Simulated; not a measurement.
# TaN6CoSr2, LDA: a self-consistent calculation at fixed positions

Program: an electronic-structure code (development build), plane waves with its own PAW datasets. The cell is a known structure type with other elements put in, then strained and with its atoms displaced. It was generated, and needn't be a real material.

## Input

Lengths are in Å, energies in eV and positions fractional. Keys for the starting density, mixing and convergence are left out.

```yaml
crystal:
  lattice:
    - [0.004046, 4.155888, 4.129896]
    - [4.056875, 0.097254, 4.036687]
    - [4.026374, 4.032179, 0.127755]
  atoms:
    - { symbol: Ta, position: [0.996814, 0.00065, 0.005391] }
    - { symbol: "N", position: [0.751988, 0.255951, 0.244943] }
    - { symbol: "N", position: [0.245256, 0.759266, 0.252956] }
    - { symbol: "N", position: [0.244821, 0.753385, 0.762342] }
    - { symbol: "N", position: [0.749341, 0.260389, 0.751885] }
    - { symbol: "N", position: [0.240745, 0.263428, 0.761355] }
    - { symbol: "N", position: [0.751181, 0.738744, 0.248619] }
    - { symbol: Co, position: [0.490032, 0.509303, 0.496018] }
    - { symbol: Sr, position: [0.253381, 0.245011, 0.24876] }
    - { symbol: Sr, position: [0.755811, 0.773729, 0.731132] }
kpoints:
  mp_grid: { grid: [4, 4, 4], shift: [0.0, 0.5, 0.5] }
magnetization:
  spin_polarized: false
scf:
  occupations: { method: fermi_dirac }
  lower_state_search: "off"
hamiltonian:
  pseudopotentials: { kind: paw }
  xc: lda
basis:
  ecutwfc: 420
```

## Result

- Free energy: -23878.0308 eV per cell, -2387.8031 eV per atom (its zero depends on the PAW datasets)
- Energy extrapolated to zero smearing: -23877.8936 eV per cell
- Valence electrons: 80
- k-points at the start of the run: 32
- Spin: not polarised

Electrons near each atom are the smooth valence density's integral over a sphere (radii in Å: Ta 1.40, N 1.02, Co 1.39, Sr 1.40). The spheres may overlap, only waves up to 11 Å⁻¹ are summed, and the values aren't ionic charges.

| Atom | Electrons |
|---|---|
| Ta 1 | 12.12 |
| N 2 | 4.67 |
| N 3 | 4.69 |
| N 4 | 4.68 |
| N 5 | 4.64 |
| N 6 | 4.65 |
| N 7 | 4.66 |
| Co 8 | 17.24 |
| Sr 9 | 8.07 |
| Sr 10 | 8.07 |

Long-wave Fourier components of the smooth valence density, as its integral over the cell times exp(-iG·r), in electrons:

| h k l | d, Å | Re | Im |
|---|---|---|---|
| 1 1 1 | 4.746 | -6.19 | -0.59 |
| 1 0 0 | 4.740 | -4.47 | -0.72 |
| 0 1 0 | 4.596 | -4.75 | 0.75 |
| 0 0 1 | 4.549 | -5.23 | -0.74 |
| 1 0 1 | 4.041 | 18.3 | 0.51 |
| 0 1 1 | 4.039 | 18.2 | -1.36 |
| 1 1 0 | 4.015 | 18.4 | 0.61 |
| 2 1 1 | 2.929 | 21.0 | 0.65 |
| 1 -1 0 | 2.867 | 20.4 | 1.32 |
| 1 2 1 | 2.860 | 20.5 | -1.40 |
| 1 1 2 | 2.847 | 20.4 | 1.31 |
| 1 0 -1 | 2.835 | 20.3 | -0.38 |
| 0 1 -1 | 2.773 | 19.7 | -1.73 |
| 2 0 1 | 2.475 | -5.76 | -1.64 |

This state isn't known to be the ground state.
